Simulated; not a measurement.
# NRb2H, PBE: a self-consistent calculation at fixed positions

Program: an electronic-structure code (development build), plane waves with its own PAW datasets. The cell is a slab in vacuum. It was generated, and needn't be a real material.

## Input

Lengths are in Å, energies in eV and positions fractional. Keys for the starting density, mixing and convergence are left out.

```yaml
crystal:
  lattice:
    - [4.28255, 0.0, 0.0]
    - [-2.146695, 9.545975, 0.0]
    - [0.0, 0.0, 19.52615368]
  atoms:
    - { symbol: "N", position: [0.295923, 0.667759, 0.49862528] }
    - { symbol: Rb, position: [0.068747, 0.379884, 0.47958865] }
    - { symbol: Rb, position: [0.415951, 0.951537, 0.56468641] }
    - { symbol: H, position: [0.996421, 0.030995, 0.43531359] }
kpoints:
  mp_grid: { grid: [4, 2, 1], shift: [0.5, 0.5, 0.0] }
magnetization:
  spin_polarized: false
scf:
  occupations: { method: fermi_dirac, width: 0.0386 }
  lower_state_search: "off"
hamiltonian:
  pseudopotentials: { kind: paw }
  xc: pbe
efield:
  axis: 3
  dipole_correction: true
basis:
  ecutwfc: 420
```

## Result

- Free energy: -6928.1982 eV per cell, -1732.0495 eV per atom (its zero depends on the PAW datasets)
- Energy extrapolated to zero smearing: -6928.1645 eV per cell
- Valence electrons: 24
- k-points at the start of the run: 4
- Spin: not polarised

Electrons near each atom are the smooth valence density's integral over a sphere (radii in Å: N 1.02, Rb 1.40, H 0.66). The spheres may overlap, only waves up to 11 Å⁻¹ are summed, and the values aren't ionic charges.

| Atom | Electrons |
|---|---|
| N 1 | 4.23 |
| Rb 2 | 7.44 |
| Rb 3 | 7.43 |
| H 4 | 0.51 |

Long-wave Fourier components of the smooth valence density, as its integral over the cell times exp(-iG·r), in electrons:

| h k l | d, Å | Re | Im |
|---|---|---|---|
| 0 0 1 | 19.526 | -22.7 | 1.73 |
| 0 0 2 | 9.763 | 19.2 | -2.83 |
| 0 1 0 | 9.546 | 0.50 | 1.28 |
| 0 1 1 | 8.576 | -1.47 | 1.96 |
| 0 1 -1 | 8.576 | 1.82 | -4.24 |
| 0 1 2 | 6.825 | 1.01 | -4.73 |
| 0 1 -2 | 6.825 | -4.91 | 6.31 |
| 0 0 3 | 6.509 | -14.6 | 2.95 |
| 0 1 3 | 5.378 | 0.47 | 6.45 |
| 0 1 -3 | 5.378 | 7.93 | -7.15 |
| 0 0 4 | 4.881 | 9.72 | -2.12 |
| 0 2 0 | 4.773 | 4.19 | 5.30 |
| 0 2 1 | 4.636 | -4.41 | -3.29 |
| 0 2 -1 | 4.636 | -2.83 | -6.56 |

This state isn't known to be the ground state.
